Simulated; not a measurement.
# Cl, r2SCAN: a self-consistent calculation at fixed positions

Program: an electronic-structure code (development build), plane waves with its own PAW datasets. The system is an isolated atom, molecule or cluster in a periodic box.

## Input

Lengths are in Å, energies in eV and positions fractional. Keys for the starting density, mixing and convergence are left out.

```yaml
crystal:
  lattice:
    - [11.330622, 0.0, 0.0]
    - [0.0, 8.691238, 0.0]
    - [0.0, 0.0, 9.870077]
  atoms:
    - { symbol: Cl, position: [0.385458, 0.742632, 0.50825] }
kpoints:
  mp_grid: { grid: [1, 1, 1], shift: [0.0, 0.0, 0.0] }
magnetization:
  spin_polarized: false
scf:
  occupations: { method: fermi_dirac }
  lower_state_search: "off"
hamiltonian:
  pseudopotentials: { kind: paw }
  xc: r2scan
basis:
  ecutwfc: 500
```

## Result

- Free energy: -1081.8344 eV per cell, -1081.8344 eV per atom (its zero depends on the PAW datasets)
- Energy extrapolated to zero smearing: -1081.6992 eV per cell
- Valence electrons: 7
- k-points at the start of the run: 1
- Spin: not polarised

Electrons near each atom are the smooth valence density's integral over a sphere (radii in Å: Cl 1.28). The spheres may overlap, only waves up to 11 Å⁻¹ are summed, and the values aren't ionic charges.

| Atom | Electrons |
|---|---|
| Cl 1 | 5.83 |

Long-wave Fourier components of the smooth valence density, as its integral over the cell times exp(-iG·r), in electrons:

| h k l | d, Å | Re | Im |
|---|---|---|---|
| 1 0 0 | 11.331 | -4.99 | -4.38 |
| 0 0 1 | 9.870 | -6.52 | 0.34 |
| 0 1 0 | 8.691 | -0.30 | 6.39 |
| 1 0 1 | 7.442 | 4.86 | 3.84 |
| 1 0 -1 | 7.442 | 4.44 | 4.32 |
| 1 1 0 | 6.896 | 4.21 | -4.38 |
| 1 -1 0 | 6.896 | -3.79 | 4.75 |
| 0 1 1 | 6.523 | -0.03 | -5.98 |
| 0 1 -1 | 6.523 | 0.59 | -5.95 |
| 2 0 0 | 5.665 | 0.74 | 5.63 |
| 1 1 1 | 5.653 | -3.72 | 4.29 |
| 1 1 -1 | 5.653 | -4.14 | 3.88 |
| 1 -1 1 | 5.653 | 3.31 | -4.61 |
| 1 -1 -1 | 5.653 | 3.77 | -4.25 |

This state isn't known to be the ground state.
